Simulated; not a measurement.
# CuZn4P3, PBE: a self-consistent calculation at fixed positions

Program: an electronic-structure code (development build), plane waves with its own PAW datasets. The cell is a known structure type with other elements put in, then strained and with its atoms displaced. It was generated, and needn't be a real material.

## Input

Lengths are in Å, energies in eV and positions fractional. Keys for the starting density, mixing and convergence are left out.

```yaml
crystal:
  lattice:
    - [3.815821, -0.050205, -0.014962]
    - [-1.95139, 3.384939, -0.00519]
    - [-0.013158, -2.2811, 11.066256]
  atoms:
    - { symbol: Cu, position: [0.515289, 0.943633, 0.486033] }
    - { symbol: Zn, position: [0.352879, 0.603982, 0.903061] }
    - { symbol: Zn, position: [0.717572, 0.442825, 0.085555] }
    - { symbol: Zn, position: [0.087769, 0.139575, 0.257825] }
    - { symbol: Zn, position: [0.889077, 0.813094, 0.742602] }
    - { symbol: P, position: [0.240006, 0.477767, 0.712119] }
    - { symbol: P, position: [0.728302, 0.527978, 0.297344] }
    - { symbol: P, position: [0.997618, 0.96696, 0.999179] }
kpoints:
  mp_grid: { grid: [6, 6, 2], shift: [0.0, 0.5, 0.5] }
magnetization:
  spin_polarized: false
scf:
  occupations: { method: fermi_dirac }
  lower_state_search: "off"
hamiltonian:
  pseudopotentials: { kind: paw }
  xc: pbe
basis:
  ecutwfc: 420
```

## Result

- Free energy: -22166.1339 eV per cell, -2770.7667 eV per atom (its zero depends on the PAW datasets)
- Energy extrapolated to zero smearing: -22166.1173 eV per cell
- Valence electrons: 82
- k-points at the start of the run: 36
- Spin: not polarised

Electrons near each atom are the smooth valence density's integral over a sphere (radii in Å: Cu 1.40, Zn 1.40, P 1.39). The spheres may overlap, only waves up to 11 Å⁻¹ are summed, and the values aren't ionic charges.

| Atom | Electrons |
|---|---|
| Cu 1 | 17.86 |
| Zn 2 | 11.71 |
| Zn 3 | 11.59 |
| Zn 4 | 11.71 |
| Zn 5 | 11.74 |
| P 6 | 4.99 |
| P 7 | 4.87 |
| P 8 | 4.88 |

Long-wave Fourier components of the smooth valence density, as its integral over the cell times exp(-iG·r), in electrons:

| h k l | d, Å | Re | Im |
|---|---|---|---|
| 0 0 1 | 11.057 | 2.05 | -0.82 |
| 0 0 2 | 5.529 | 1.89 | 4.14 |
| 0 0 3 | 3.686 | -8.94 | -4.75 |
| 0 1 -1 | 3.344 | -5.64 | 0.23 |
| 1 -1 0 | 3.339 | 4.27 | 5.19 |
| 0 1 0 | 3.287 | 5.80 | 9.46 |
| 1 -1 1 | 3.287 | 7.30 | -6.24 |
| 1 0 0 | 3.261 | -5.87 | 4.09 |
| 1 0 -1 | 3.225 | 8.18 | 1.22 |
| 0 1 -2 | 3.122 | 11.4 | 1.33 |
| 1 -1 -1 | 3.114 | 18.8 | -7.82 |
| 1 0 1 | 3.040 | 12.1 | -1.02 |
| 1 -1 2 | 2.990 | -42.8 | 4.94 |
| 0 1 1 | 2.987 | -41.1 | -6.21 |

This state isn't known to be the ground state.
